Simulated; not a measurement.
# GdCo5, r2SCAN +U: a self-consistent calculation at fixed positions

Program: an electronic-structure code (development build), plane waves with its own PAW datasets. The cell is a known structure type with other elements put in, then strained and with its atoms displaced. It was generated, and needn't be a real material.

## Input

Lengths are in Å, energies in eV and positions fractional. Keys for the starting density, mixing and convergence are left out.

```yaml
crystal:
  lattice:
    - [5.111076, 0.001551, 0.018155]
    - [-2.554195, 4.450004, -0.009489]
    - [0.014459, -0.000379, 4.095497]
  atoms:
    - { symbol: Gd, position: [0.065107, 0.03707, 0.974924] }
    - { symbol: Co, position: [0.321976, 0.652835, 0.942623] }
    - { symbol: Co, position: [0.66324, 0.337725, 0.06063] }
    - { symbol: Co, position: [0.500968, 0.972119, 0.470417] }
    - { symbol: Co, position: [0.511228, 0.504405, 0.494623] }
    - { symbol: Co, position: [0.98126, 0.480738, 0.514707] }
kpoints:
  mp_grid: { grid: [4, 4, 5], shift: [0.0, 0.0, 0.0] }
magnetization:
  spin_polarized: true
scf:
  occupations: { method: fermi_dirac }
hamiltonian:
  pseudopotentials: { kind: paw }
  xc: r2scan
  hubbard:
    projectors: all-electron-ortho-atomic
    sites:
      - { species: Co, l: d, u_eff: 2.45 }
      - { species: Gd, l: f, u_eff: 7.04 }
basis:
  ecutwfc: 500
```

## Result

- Free energy: -34997.0719 eV per cell, -5832.8453 eV per atom (its zero depends on the PAW datasets)
- Energy extrapolated to zero smearing: -34997.0225 eV per cell
- Valence electrons: 103
- k-points at the start of the run: 42
- Spin: collinear
- Total spin moment of the cell: about 1.1 μB

Electrons near each atom are the smooth valence density's integral over a sphere (radii in Å: Gd 1.40, Co 1.39). The spheres may overlap, only waves up to 11 Å⁻¹ are summed, and the values aren't ionic charges. The spin moments are the program's own, from other spheres that don't overlap.

| Atom | Electrons | Spin moment, μB |
|---|---|---|
| Gd 1 | 15.73 | -7.28 |
| Co 2 | 16.69 | 1.85 |
| Co 3 | 16.72 | 1.86 |
| Co 4 | 16.63 | 1.86 |
| Co 5 | 16.71 | 1.90 |
| Co 6 | 16.67 | 1.98 |

Long-wave Fourier components of the smooth valence density, as the integral over the cell of the density times exp(-iG·r), in electrons:

| h k l | d, Å | Re | Im |
|---|---|---|---|
| 0 1 0 | 4.451 | -17.7 | -2.43 |
| 1 0 0 | 4.434 | -16.4 | -3.21 |
| 1 -1 0 | 4.431 | -14.9 | -0.55 |
| 0 0 1 | 4.095 | -3.10 | -0.05 |
| 1 0 1 | 3.017 | 19.3 | -1.22 |
| 1 -1 1 | 3.017 | 3.76 | -1.35 |
| 0 1 -1 | 3.014 | 16.8 | -2.12 |
| 0 1 1 | 3.013 | 3.18 | -5.22 |
| 1 0 -1 | 2.999 | 2.09 | -13.0 |
| 1 -1 -1 | 2.998 | 18.6 | -5.91 |
| 1 1 0 | 2.567 | 18.9 | -9.34 |
| 1 -2 0 | 2.565 | 20.9 | 2.97 |
| 2 -1 0 | 2.555 | 18.8 | -5.56 |
| 0 2 0 | 2.225 | 28.7 | 1.66 |

A later search on this cell and these settings reached a lower state, so the state above isn't the ground state.
